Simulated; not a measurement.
# Zn2Si3H7, a composed functional: a self-consistent calculation at fixed positions

Program: an electronic-structure code (development build), plane waves with its own PAW datasets. The cell is a known structure type with other elements put in, then strained and with its atoms displaced. It was generated, and needn't be a real material.

## Input

Lengths are in Å, energies in eV and positions fractional. Keys for the starting density, mixing and convergence are left out.

```yaml
crystal:
  lattice:
    - [-0.046661, 3.31972, 0.055009]
    - [3.573085, -0.046661, 0.060371]
    - [1.60556, 1.492879, -8.810108]
  atoms:
    - { symbol: Zn, position: [0.12654, 0.122366, 0.802415] }
    - { symbol: Zn, position: [0.888243, 0.900254, 0.170697] }
    - { symbol: Si, position: [0.501599, 0.544059, 0.968926] }
    - { symbol: H, position: [0.034388, 0.064226, 0.994892] }
    - { symbol: H, position: [0.270484, 0.243564, 0.597083] }
    - { symbol: H, position: [0.888469, 0.838671, 0.364167] }
    - { symbol: Si, position: [0.299377, 0.280545, 0.379172] }
    - { symbol: Si, position: [0.666648, 0.706998, 0.622906] }
    - { symbol: H, position: [0.553322, 0.151656, 0.816541] }
    - { symbol: H, position: [0.058043, 0.579063, 0.835481] }
    - { symbol: H, position: [0.421532, 0.894131, 0.180768] }
    - { symbol: H, position: [0.986606, 0.357613, 0.17668] }
kpoints:
  mp_grid: { grid: [6, 5, 2], shift: [0.0, 0.5, 0.5] }
magnetization:
  spin_polarized: false
scf:
  occupations: { method: fermi_dirac }
  lower_state_search: "off"
hamiltonian:
  pseudopotentials: { kind: paw }
  xc: { exchange: r2scan, correlation: pbesol }
basis:
  ecutwfc: 500
```

## Result

- Free energy: -8686.2394 eV per cell, -723.8533 eV per atom (its zero depends on the PAW datasets)
- Energy extrapolated to zero smearing: -8686.2018 eV per cell
- Valence electrons: 43
- k-points at the start of the run: 30
- Spin: not polarised

Electrons near each atom are the smooth valence density's integral over a sphere (radii in Å: Zn 1.40, Si 1.40, H 0.66). The spheres may overlap, only waves up to 11 Å⁻¹ are summed, and the values aren't ionic charges.

| Atom | Electrons |
|---|---|
| Zn 1 | 11.95 |
| Zn 2 | 11.95 |
| Si 3 | 2.99 |
| H 4 | 0.74 |
| H 5 | 0.63 |
| H 6 | 0.63 |
| Si 7 | 2.83 |
| Si 8 | 2.87 |
| H 9 | 0.77 |
| H 10 | 0.70 |
| H 11 | 0.73 |
| H 12 | 0.68 |

Long-wave Fourier components of the smooth valence density, as its integral over the cell times exp(-iG·r), in electrons:

| h k l | d, Å | Re | Im |
|---|---|---|---|
| 0 0 1 | 8.860 | 8.78 | 1.27 |
| 0 0 2 | 4.430 | -12.1 | -1.37 |
| 0 1 0 | 3.524 | 12.9 | -1.36 |
| 0 1 1 | 3.476 | 14.7 | -0.53 |
| 1 0 0 | 3.281 | 11.9 | -1.36 |
| 1 0 1 | 3.241 | 15.1 | -0.31 |
| 0 1 -1 | 3.104 | -4.59 | 1.60 |
| 0 1 2 | 3.009 | -0.46 | -0.43 |
| 0 0 3 | 2.953 | -14.5 | -2.99 |
| 1 0 -1 | 2.935 | -4.64 | 1.58 |
| 1 0 2 | 2.852 | 0.35 | 0.17 |
| 0 1 -2 | 2.561 | -14.7 | 3.56 |
| 0 1 3 | 2.472 | -13.3 | -2.50 |
| 1 -1 0 | 2.465 | 15.8 | 0.49 |

This state isn't known to be the ground state.
